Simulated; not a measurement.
# BiAs, a composed functional: a self-consistent calculation at fixed positions

Program: an electronic-structure code (development build), plane waves with its own PAW datasets. The cell is a known structure type with other elements put in, at an estimated volume. It was generated, and needn't be a real material.

## Input

Lengths are in Å, energies in eV and positions fractional. Keys for the starting density, mixing and convergence are left out.

```yaml
crystal:
  lattice:
    - [0.0, 2.983186, 2.983186]
    - [2.983186, 0.0, 2.983186]
    - [2.983186, 2.983186, 0.0]
  atoms:
    - { symbol: Bi, position: [0.0, 0.0, 0.0] }
    - { symbol: As, position: [0.5, 0.5, 0.5] }
kpoints:
  mp_grid: { grid: [3, 3, 3], shift: [0, 0, 0] }
magnetization:
  spin_polarized: false
scf:
  occupations: { method: fermi_dirac }
hamiltonian:
  pseudopotentials: { kind: paw }
  xc:
    exchange: hjs_pbesol
    correlation: pbesol
    exx: { coeff: 0.297, omega: 0.228 }
basis:
  ecutwfc: 420
```

## Result

The hybrid ran on the mesh above. Its free energy and density were then corrected to a 5×5×5 mesh, by adding the change that a PBEsol run showed between the two meshes.

- Free energy: -17122.2690 eV per cell, -8561.1345 eV per atom (its zero depends on the PAW datasets)
- Valence electrons: 30
- k-points at the start of the run: 4
- Spin: not polarised

Electrons near each atom are the smooth valence density's integral over a sphere (radii in Å: Bi 1.40, As 1.40). The spheres may overlap, only waves up to 11 Å⁻¹ are summed, and the values aren't ionic charges.

| Atom | Electrons |
|---|---|
| Bi 1 | 12.69 |
| As 2 | 13.97 |

Long-wave Fourier components of the smooth valence density, as its integral over the cell times exp(-iG·r), in electrons:

| h k l | d, Å | Re | Im |
|---|---|---|---|
| 0 0 1 | 3.445 | -1.96 | 0.00 |
| 0 1 0 | 3.445 | -1.96 | 0.00 |
| 1 0 0 | 3.445 | -1.96 | 0.00 |
| 1 1 1 | 3.445 | -1.96 | 0.00 |
| 0 1 1 | 2.983 | 17.8 | 0.00 |
| 1 0 1 | 2.983 | 17.8 | 0.00 |
| 1 1 0 | 2.983 | 17.8 | 0.00 |
| 0 1 -1 | 2.109 | 12.3 | 0.00 |
| 1 0 -1 | 2.109 | 12.3 | 0.00 |
| 1 1 2 | 2.109 | 12.3 | 0.00 |
| 1 2 1 | 2.109 | 12.3 | 0.00 |
| 1 -1 0 | 2.109 | 12.3 | 0.00 |
| 2 1 1 | 2.109 | 12.3 | 0.00 |
| 0 1 2 | 1.799 | -2.78 | 0.00 |

This state isn't known to be the ground state.
